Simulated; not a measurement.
# NiLuS2O8, r2SCAN: a self-consistent calculation at fixed positions

Program: an electronic-structure code (development build), plane waves with its own PAW datasets. The cell is a known structure type with other elements put in, at an estimated volume. It was generated, and needn't be a real material.

## Input

Lengths are in Å, energies in eV and positions fractional. Keys for the starting density, mixing and convergence are left out.

```yaml
crystal:
  lattice:
    - [3.941888, 2.496691, 0.0]
    - [3.941888, -2.496691, 0.0]
    - [0.645067, 0.0, -7.570979]
  atoms:
    - { symbol: Ni, position: [0.0, 0.0, 0.0] }
    - { symbol: Lu, position: [0.0, 0.0, 0.5] }
    - { symbol: S, position: [0.37, 0.37, 0.798] }
    - { symbol: S, position: [0.63, 0.63, 0.202] }
    - { symbol: O, position: [0.2369, 0.2369, 0.9372] }
    - { symbol: O, position: [0.7631, 0.7631, 0.0628] }
    - { symbol: O, position: [0.3124, 0.3124, 0.63] }
    - { symbol: O, position: [0.6876, 0.6876, 0.37] }
    - { symbol: O, position: [0.7071, 0.2411, 0.819] }
    - { symbol: O, position: [0.7589, 0.2929, 0.181] }
    - { symbol: O, position: [0.2929, 0.7589, 0.181] }
    - { symbol: O, position: [0.2411, 0.7071, 0.819] }
kpoints:
  mp_grid: { grid: [4, 4, 3], shift: [0.0, 0.0, 0.5] }
magnetization:
  spin_polarized: false
scf:
  occupations: { method: fermi_dirac }
  lower_state_search: "off"
hamiltonian:
  pseudopotentials: { kind: paw }
  xc: r2scan
basis:
  ecutwfc: 500
```

## Result

- Free energy: -26943.5866 eV per cell, -2245.2989 eV per atom (its zero depends on the PAW datasets)
- Energy extrapolated to zero smearing: -26943.4496 eV per cell
- Valence electrons: 103
- k-points at the start of the run: 17
- Spin: not polarised

Electrons near each atom are the smooth valence density's integral over a sphere (radii in Å: Ni 1.38, Lu 1.40, S 1.32, O 0.95). The spheres may overlap, only waves up to 11 Å⁻¹ are summed, and the values aren't ionic charges.

| Atom | Electrons |
|---|---|
| Ni 1 | 18.55 |
| Lu 2 | 22.41 |
| S 3 | 11.36 |
| S 4 | 11.36 |
| O 5 | 6.11 |
| O 6 | 6.11 |
| O 7 | 6.10 |
| O 8 | 6.10 |
| O 9 | 6.08 |
| O 10 | 6.08 |
| O 11 | 6.08 |
| O 12 | 6.08 |

Long-wave Fourier components of the smooth valence density, as its integral over the cell times exp(-iG·r), in electrons:

| h k l | d, Å | Re | Im |
|---|---|---|---|
| 0 0 1 | 7.571 | 9.68 | 0.00 |
| 0 1 0 | 4.214 | 25.0 | 0.00 |
| 1 0 0 | 4.214 | 25.0 | 0.00 |
| 1 1 0 | 3.928 | 35.8 | 0.00 |
| 0 0 2 | 3.785 | 22.1 | 0.00 |
| 0 1 1 | 3.756 | 12.2 | 0.00 |
| 1 0 1 | 3.756 | 12.2 | 0.00 |
| 1 1 1 | 3.614 | -16.5 | 0.00 |
| 0 1 -1 | 3.613 | -17.7 | 0.00 |
| 1 0 -1 | 3.613 | -17.7 | 0.00 |
| 1 1 -1 | 3.371 | 14.4 | 0.00 |
| 0 1 2 | 2.882 | 34.3 | 0.00 |
| 1 0 2 | 2.882 | 34.3 | 0.00 |
| 1 1 2 | 2.849 | 14.3 | 0.00 |

This state isn't known to be the ground state.
